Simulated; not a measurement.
# NCAsH3F, PBE0: a self-consistent calculation at fixed positions

Program: an electronic-structure code (development build), plane waves with its own PAW datasets. The system is an isolated atom, molecule or cluster in a periodic box.

## Input

Lengths are in Å, energies in eV and positions fractional. Keys for the starting density, mixing and convergence are left out.

```yaml
crystal:
  lattice:
    - [11.80152, 0.0, 0.0]
    - [0.0, 13.144915, 0.0]
    - [0.0, 0.0, 10.94401]
  atoms:
    - { symbol: "N", position: [0.455809736, 0.534696954, 0.418197525] }
    - { symbol: C, position: [0.450391907, 0.602966696, 0.499607145] }
    - { symbol: As, position: [0.571206317, 0.438859232, 0.412678293] }
    - { symbol: H, position: [0.382692677, 0.656418063, 0.502606431] }
    - { symbol: F, position: [0.531648679, 0.601969456, 0.587321707] }
    - { symbol: H, position: [0.617307323, 0.44515381, 0.534677595] }
    - { symbol: H, position: [0.496469312, 0.343581937, 0.433589336] }
kpoints:
  mp_grid: { grid: [1, 1, 1], shift: [0, 0, 0] }
magnetization:
  spin_polarized: false
scf:
  occupations: { method: fermi_dirac }
hamiltonian:
  pseudopotentials: { kind: paw }
  xc: pbe0
basis:
  ecutwfc: 420
```

## Result

- Free energy: -6346.0650 eV per cell, -906.5807 eV per atom (its zero depends on the PAW datasets)
- Valence electrons: 34
- k-points at the start of the run: 1
- Spin: not polarised

Electrons near each atom are the smooth valence density's integral over a sphere (radii in Å: N 1.02, C 1.06, As 1.40, H 0.66, F 0.96). The spheres may overlap, only waves up to 11 Å⁻¹ are summed, and the values aren't ionic charges.

| Atom | Electrons |
|---|---|
| N 1 | 5.32 |
| C 2 | 5.13 |
| As 3 | 14.63 |
| H 4 | 0.89 |
| F 5 | 6.86 |
| H 6 | 0.76 |
| H 7 | 0.68 |

Long-wave Fourier components of the smooth valence density, as the integral over the cell of the density times exp(-iG·r), in electrons:

| h k l | d, Å | Re | Im |
|---|---|---|---|
| 0 1 0 | 13.145 | -29.0 | 1.68 |
| 1 0 0 | 11.802 | -30.6 | 5.14 |
| 0 0 1 | 10.944 | -28.9 | -6.59 |
| 1 1 0 | 8.782 | 29.2 | -6.66 |
| 1 -1 0 | 8.782 | 23.0 | -2.92 |
| 0 1 1 | 8.411 | 20.0 | 4.62 |
| 0 1 -1 | 8.411 | 29.2 | -8.14 |
| 1 0 1 | 8.025 | 27.6 | 1.59 |
| 1 0 -1 | 8.025 | 24.4 | -9.67 |
| 1 1 1 | 6.849 | -22.1 | -1.49 |
| 1 1 -1 | 6.849 | -27.5 | 12.9 |
| 1 -1 1 | 6.849 | -25.2 | -1.83 |
| 1 -1 -1 | 6.849 | -13.7 | 5.76 |
| 0 2 0 | 6.572 | 17.0 | -1.63 |

This state isn't known to be the ground state.
